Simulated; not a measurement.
# Rb2Cl6Pb, HSE06: a self-consistent calculation at fixed positions

Program: an electronic-structure code (development build), plane waves with its own PAW datasets. The cell is a crystal's, with a point defect. It was generated, and needn't be a real material.

## Input

Lengths are in Å, energies in eV and positions fractional. Keys for the starting density, mixing and convergence are left out.

```yaml
crystal:
  lattice:
    - [0.000107, 5.249376, 5.24941]
    - [5.2493, 3.7e-05, 5.24948]
    - [5.24917, 5.249316, 0.000167]
  atoms:
    - { symbol: Rb, position: [0.253058, 0.214377, 0.292568] }
    - { symbol: Rb, position: [0.720989, 0.77595, 0.773497] }
    - { symbol: Cl, position: [0.965176, 0.003592, 0.990227] }
    - { symbol: Cl, position: [0.756771, 0.267156, 0.234843] }
    - { symbol: Cl, position: [0.253564, 0.720958, 0.281186] }
    - { symbol: Cl, position: [0.292392, 0.736949, 0.765381] }
    - { symbol: Cl, position: [0.776094, 0.263075, 0.725153] }
    - { symbol: Pb, position: [0.282067, 0.266879, 0.739975] }
    - { symbol: Cl, position: [0.737275, 0.719176, 0.228066] }
kpoints:
  mp_grid: { grid: [2, 2, 2], shift: [0, 0, 0] }
magnetization:
  spin_polarized: false
scf:
  occupations: { method: fermi_dirac }
hamiltonian:
  pseudopotentials: { kind: paw }
  xc: hse06
basis:
  ecutwfc: 420
```

## Result

The hybrid ran on the mesh above. Its free energy and density were then corrected to a 3×3×3 mesh, by adding the change that a PBE run showed between the two meshes.

- Free energy: -24934.6065 eV per cell, -2770.5118 eV per atom (its zero depends on the PAW datasets)
- Valence electrons: 74
- k-points at the start of the run: 8
- Spin: not polarised

Electrons near each atom are the smooth valence density's integral over a sphere (radii in Å: Rb 1.40, Cl 1.28, Pb 1.40). The spheres may overlap, only waves up to 11 Å⁻¹ are summed, and the values aren't ionic charges.

| Atom | Electrons |
|---|---|
| Rb 1 | 7.43 |
| Rb 2 | 7.44 |
| Cl 3 | 6.00 |
| Cl 4 | 6.10 |
| Cl 5 | 6.11 |
| Cl 6 | 6.12 |
| Cl 7 | 6.09 |
| Pb 8 | 11.64 |
| Cl 9 | 6.14 |

Long-wave Fourier components of the smooth valence density, as the integral over the cell of the density times exp(-iG·r), in electrons:

| h k l | d, Å | Re | Im |
|---|---|---|---|
| 1 1 1 | 6.061 | 1.68 | -4.13 |
| 0 1 0 | 6.061 | 3.41 | -5.15 |
| 1 0 0 | 6.061 | 1.01 | -3.76 |
| 0 0 1 | 6.061 | 4.11 | 5.62 |
| 1 1 0 | 5.249 | -0.81 | -1.13 |
| 1 0 1 | 5.249 | 8.41 | 2.47 |
| 0 1 1 | 5.249 | 8.72 | 4.46 |
| 2 1 1 | 3.712 | 1.79 | 1.99 |
| 1 2 1 | 3.712 | 2.22 | 2.21 |
| 0 1 -1 | 3.712 | 1.13 | 2.40 |
| 1 -1 0 | 3.712 | 9.95 | 2.78 |
| 1 1 2 | 3.712 | 9.11 | 1.25 |
| 1 0 -1 | 3.712 | 0.91 | 7.03 |
| 2 2 1 | 3.166 | 13.5 | 4.51 |

This state isn't known to be the ground state.
